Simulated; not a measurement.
# Fe2Pb4, PBE: a self-consistent calculation at fixed positions

Program: an electronic-structure code (development build), plane waves with its own PAW datasets. The cell is a known structure type with other elements put in, at an estimated volume. It was generated, and needn't be a real material.

## Input

Lengths are in Å, energies in eV and positions fractional. Keys for the starting density, mixing and convergence are left out.

```yaml
crystal:
  lattice:
    - [0.0, 5.69896756, 0.0]
    - [7.02839235, -2.84948378, 0.0]
    - [3.04315839, 0.0, -6.49644183]
  atoms:
    - { symbol: Fe, position: [0.818, 0.636, 0.631], spin: 4.0 }
    - { symbol: Fe, position: [0.182, 0.364, 0.369], spin: 4.0 }
    - { symbol: Pb, position: [0.145, 0.29, 0.895], spin: 0.0 }
    - { symbol: Pb, position: [0.855, 0.71, 0.105], spin: 0.0 }
    - { symbol: Pb, position: [0.524, 0.048, 0.743], spin: 0.0 }
    - { symbol: Pb, position: [0.476, 0.952, 0.257], spin: 0.0 }
kpoints:
  mp_grid: { grid: [4, 3, 3], shift: [0.0, 0.0, 0.5] }
magnetization:
  spin_polarized: true
  magnetic_field: 81.15
scf:
  occupations: { method: methfessel_paxton, width: 0.0343 }
hamiltonian:
  pseudopotentials: { kind: paw }
  xc: pbe
basis:
  ecutwfc: 420
```

## Result

- Free energy: -56578.6255 eV per cell, -9429.7709 eV per atom (its zero depends on the PAW datasets)
- Energy extrapolated to zero smearing: -56578.6256 eV per cell
- Valence electrons: 88
- k-points at the start of the run: 19
- Spin: collinear
- Total spin moment of the cell: about 6.6 μB

Electrons near each atom are the smooth valence density's integral over a sphere (radii in Å: Fe 1.40, Pb 1.40). The spheres may overlap, only waves up to 11 Å⁻¹ are summed, and the values aren't ionic charges. The spin moments are the program's own, from other spheres that don't overlap.

| Atom | Electrons | Spin moment, μB |
|---|---|---|
| Fe 1 | 14.69 | 3.44 |
| Fe 2 | 14.69 | 3.44 |
| Pb 3 | 11.84 | -0.05 |
| Pb 4 | 11.84 | -0.05 |
| Pb 5 | 11.83 | -0.05 |
| Pb 6 | 11.83 | -0.05 |

Long-wave Fourier components of the smooth valence density, as its integral over the cell times exp(-iG·r), in electrons:

| h k l | d, Å | Re | Im |
|---|---|---|---|
| 0 0 1 | 6.496 | -2.08 | 0.00 |
| 0 1 0 | 6.365 | -2.44 | 0.00 |
| 0 1 1 | 5.991 | 12.1 | 0.00 |
| 1 0 0 | 5.202 | 3.35 | 0.00 |
| 1 -1 0 | 5.202 | 3.34 | 0.00 |
| 1 0 1 | 4.455 | -7.90 | 0.00 |
| 1 -1 -1 | 4.455 | -7.90 | 0.00 |
| 0 1 -1 | 3.810 | 4.61 | 0.00 |
| 1 0 -1 | 3.755 | 13.2 | 0.00 |
| 1 -1 1 | 3.755 | 13.2 | 0.00 |
| 0 1 2 | 3.571 | 18.0 | 0.00 |
| 1 1 1 | 3.552 | 5.94 | 0.00 |
| 1 -2 -1 | 3.552 | 5.94 | 0.00 |
| 0 2 1 | 3.505 | 12.2 | 0.00 |

This state isn't known to be the ground state.
